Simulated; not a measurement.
# PbCl3, LDA: a self-consistent calculation at fixed positions

Program: an electronic-structure code (development build), plane waves with its own PAW datasets. The system is an isolated atom, molecule or cluster in a periodic box.

## Input

Lengths are in Å, energies in eV and positions fractional. Keys for the starting density, mixing and convergence are left out.

```yaml
crystal:
  lattice:
    - [14.152278, 0.0, 0.0]
    - [0.0, 13.761656, 0.0]
    - [0.0, 0.0, 13.274132]
  atoms:
    - { symbol: Pb, position: [0.448090942, 0.433079749, 0.438821604] }
    - { symbol: Cl, position: [0.609429276, 0.415896292, 0.456491909] }
    - { symbol: Cl, position: [0.425761893, 0.598342995, 0.416408804] }
    - { symbol: Cl, position: [0.390570724, 0.401657005, 0.583591196] }
kpoints:
  mp_grid: { grid: [1, 1, 1], shift: [0.0, 0.0, 0.0] }
magnetization:
  spin_polarized: true
scf:
  occupations: { method: fermi_dirac }
hamiltonian:
  pseudopotentials: { kind: paw }
  xc: lda
basis:
  ecutwfc: 420
```

## Result

- Free energy: -14734.5621 eV per cell, -3683.6405 eV per atom (its zero depends on the PAW datasets)
- Energy extrapolated to zero smearing: -14734.5067 eV per cell
- Valence electrons: 35
- k-points at the start of the run: 1
- Spin: collinear
- Total spin moment of the cell: about 0.5 μB

Electrons near each atom are the smooth valence density's integral over a sphere (radii in Å: Pb 1.40, Cl 1.28). The spheres may overlap, only waves up to 11 Å⁻¹ are summed, and the values aren't ionic charges. The spin moments are the program's own, from other spheres that don't overlap.

| Atom | Electrons | Spin moment, μB |
|---|---|---|
| Pb 1 | 12.43 | 0.05 |
| Cl 2 | 6.20 | 0.07 |
| Cl 3 | 6.20 | 0.08 |
| Cl 4 | 6.35 | 0.06 |

Long-wave Fourier components of the smooth valence density, as its integral over the cell times exp(-iG·r), in electrons:

| h k l | d, Å | Re | Im |
|---|---|---|---|
| 1 0 0 | 14.152 | -29.3 | -7.27 |
| 0 1 0 | 13.762 | -29.2 | -8.79 |
| 0 0 1 | 13.274 | -30.6 | -6.79 |
| 1 1 0 | 9.866 | 24.3 | 13.0 |
| 1 -1 0 | 9.866 | 24.7 | -1.09 |
| 1 0 1 | 9.682 | 25.9 | 12.2 |
| 1 0 -1 | 9.682 | 25.4 | -0.39 |
| 0 1 1 | 9.554 | 26.6 | 13.9 |
| 0 1 -1 | 9.554 | 24.6 | 2.07 |
| 1 1 1 | 7.918 | -22.2 | -18.7 |
| 1 1 -1 | 7.918 | -20.7 | -3.80 |
| 1 -1 1 | 7.918 | -21.0 | -1.93 |
| 1 -1 -1 | 7.918 | -22.2 | 5.07 |
| 2 0 0 | 7.076 | 15.7 | 12.2 |

This state isn't known to be the ground state.
